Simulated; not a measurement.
# V3Cd2, HSE06: a self-consistent calculation at fixed positions

Program: an electronic-structure code (development build), plane waves with its own PAW datasets. The cell is a known structure type with other elements put in, at an estimated volume. It was generated, and needn't be a real material.

## Input

Lengths are in Å, energies in eV and positions fractional. Keys for the starting density, mixing and convergence are left out.

```yaml
crystal:
  lattice:
    - [7.638215, 0.0, 0.0]
    - [0.0, 6.336025, 0.0]
    - [0.0, 0.0, 5.15045]
  atoms:
    - { symbol: V, position: [0.5, 0.0, 0.0], spin: 2.0 }
    - { symbol: Cd, position: [0.5, 0.5, 0.5] }
    - { symbol: V, position: [0.0, 0.0, 0.5], spin: -2.0 }
    - { symbol: Cd, position: [0.5, 0.0, 0.5] }
    - { symbol: V, position: [0.0, 0.0, 0.0], spin: 2.0 }
kpoints:
  mp_grid: { grid: [1, 2, 2], shift: [0, 0, 0] }
magnetization:
  spin_polarized: true
scf:
  occupations: { method: fermi_dirac }
hamiltonian:
  pseudopotentials: { kind: paw }
  xc: hse06
basis:
  ecutwfc: 420
```

## Result

The hybrid ran on the mesh above. Its free energy and density were then corrected to a 3×3×4 mesh, by adding the change that a PBE run showed between the two meshes.

- Free energy: -25241.0412 eV per cell, -5048.2082 eV per atom (its zero depends on the PAW datasets)
- Valence electrons: 79
- k-points at the start of the run: 4
- Spin: collinear
- Total spin moment of the cell: about 4.2 μB

Electrons near each atom are the smooth valence density's integral over a sphere (radii in Å: V 1.40, Cd 1.40). The spheres may overlap, only waves up to 11 Å⁻¹ are summed, and the values aren't ionic charges. The spin moments are the program's own, from other spheres that don't overlap.

| Atom | Electrons | Spin moment, μB |
|---|---|---|
| V 1 | 11.73 | 2.90 |
| Cd 2 | 18.58 | 0.06 |
| V 3 | 11.80 | -2.91 |
| Cd 4 | 18.78 | 0.06 |
| V 5 | 11.78 | 2.80 |

Long-wave Fourier components of the smooth valence density, as its integral over the cell times exp(-iG·r), in electrons:

| h k l | d, Å | Re | Im |
|---|---|---|---|
| 1 0 0 | 7.638 | -25.3 | 0.00 |
| 0 1 0 | 6.336 | 34.7 | 0.00 |
| 0 0 1 | 5.150 | -23.6 | 0.00 |
| 1 1 0 | 4.877 | 10.8 | 0.00 |
| 1 -1 0 | 4.877 | 10.8 | 0.00 |
| 1 0 1 | 4.270 | 22.3 | 0.00 |
| 1 0 -1 | 4.270 | 22.3 | 0.00 |
| 0 1 1 | 3.997 | 9.75 | 0.00 |
| 0 1 -1 | 3.997 | 9.75 | 0.00 |
| 2 0 0 | 3.819 | 59.5 | 0.00 |
| 1 1 1 | 3.541 | -9.28 | 0.00 |
| 1 1 -1 | 3.541 | -9.28 | 0.00 |
| 1 -1 1 | 3.541 | -9.28 | 0.00 |
| 1 -1 -1 | 3.541 | -9.28 | 0.00 |

This state isn't known to be the ground state.
